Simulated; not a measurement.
# FeAlF11CrMg, revPBE +U: a self-consistent calculation at fixed positions

Program: an electronic-structure code (development build), plane waves with its own PAW datasets. The cell is a stack of two films. It was generated, and needn't be a real material.

## Input

Lengths are in Å, energies in eV and positions fractional. Keys for the starting density, mixing and convergence are left out.

```yaml
crystal:
  lattice:
    - [5.096635, 0.132226, -0.057154]
    - [-1.853587, 4.645834, -0.003516]
    - [-0.094255, -0.046302, 8.639538]
  atoms:
    - { symbol: Fe, position: [0.572498, 0.679475, 0.252325], spin: 4.0 }
    - { symbol: Al, position: [0.156045, 0.078263, 0.050277] }
    - { symbol: F, position: [0.356861, 0.868268, 0.138098] }
    - { symbol: F, position: [0.78275, 0.440079, 0.339734] }
    - { symbol: F, position: [0.069166, 0.172044, 0.243133] }
    - { symbol: F, position: [0.862132, 0.778233, 0.049606] }
    - { symbol: F, position: [0.442105, 0.364927, 0.048744] }
    - { symbol: Cr, position: [0.51829, 0.746543, 0.64064], spin: -3.0 }
    - { symbol: F, position: [0.820838, 0.78937, 0.526201] }
    - { symbol: F, position: [0.447454, 0.992689, 0.533599] }
    - { symbol: F, position: [0.24286, 0.416246, 0.529001] }
    - { symbol: F, position: [0.183285, 0.700317, 0.76545] }
    - { symbol: F, position: [0.560206, 0.475803, 0.768266] }
    - { symbol: F, position: [0.763573, 0.075461, 0.764591] }
    - { symbol: Mg, position: [0.814334, 0.399548, 0.891434] }
kpoints:
  mp_grid: { grid: [4, 4, 2], shift: [0.5, 0.5, 0.5] }
magnetization:
  spin_polarized: true
scf:
  occupations: { method: fermi_dirac }
hamiltonian:
  pseudopotentials: { kind: paw }
  xc: revpbe
  hubbard:
    projectors: all-electron-ortho-atomic
    sites: [{ species: Cr, l: d, u_eff: 5.0 }]
basis:
  ecutwfc: 420
```

## Result

- Free energy: -19239.0855 eV per cell, -1282.6057 eV per atom (its zero depends on the PAW datasets)
- Energy extrapolated to zero smearing: -19239.0187 eV per cell
- Valence electrons: 120
- k-points at the start of the run: 16
- Spin: collinear
- Total spin moment of the cell: about 2.0 μB

Electrons near each atom are the smooth valence density's integral over a sphere (radii in Å: Fe 1.40, Al 1.40, F 0.96, Cr 1.40, Mg 1.40). The spheres may overlap, only waves up to 11 Å⁻¹ are summed, and the values aren't ionic charges. The spin moments are the program's own, from other spheres that don't overlap.

| Atom | Electrons | Spin moment, μB |
|---|---|---|
| Fe 1 | 14.91 | 3.42 |
| Al 2 | 4.26 | -0.01 |
| F 3 | 6.77 | 0.04 |
| F 4 | 6.59 | 0.24 |
| F 5 | 6.68 | 0.02 |
| F 6 | 6.79 | 0.01 |
| F 7 | 6.81 | 0.01 |
| Cr 8 | 14.98 | -1.73 |
| F 9 | 6.68 | 0.08 |
| F 10 | 6.75 | 0.06 |
| F 11 | 6.62 | 0.08 |
| F 12 | 6.70 | 0.01 |
| F 13 | 6.84 | 0.01 |
| F 14 | 6.74 | 0.00 |
| Mg 15 | 9.55 | 0.00 |

Eigenvalues of the Hubbard occupation matrices (spin up; spin down):

- Cr 8 3d: 0.10 0.12 0.15 0.23 0.28; 0.33 0.36 0.45 0.97 0.97

Long-wave Fourier components of the smooth valence density, as its integral over the cell times exp(-iG·r), in electrons:

| h k l | d, Å | Re | Im |
|---|---|---|---|
| 0 0 1 | 8.638 | -3.53 | 2.37 |
| 1 0 0 | 4.782 | -23.7 | 15.0 |
| 0 1 0 | 4.692 | -13.5 | 21.4 |
| 0 0 2 | 4.319 | -13.5 | -14.6 |
| 1 0 -1 | 4.227 | 10.3 | 4.46 |
| 1 -1 0 | 4.143 | 11.7 | 10.6 |
| 1 0 1 | 4.141 | 4.75 | 1.06 |
| 0 1 -1 | 4.140 | -3.34 | -7.17 |
| 0 1 1 | 4.106 | -3.48 | -9.65 |
| 1 -1 -1 | 3.753 | 2.54 | 1.25 |
| 1 -1 1 | 3.717 | -3.36 | -31.5 |
| 1 0 -2 | 3.244 | 22.5 | -23.6 |
| 0 1 -2 | 3.194 | -14.8 | 8.87 |
| 1 0 2 | 3.167 | -9.27 | 10.5 |

This state isn't known to be the ground state.
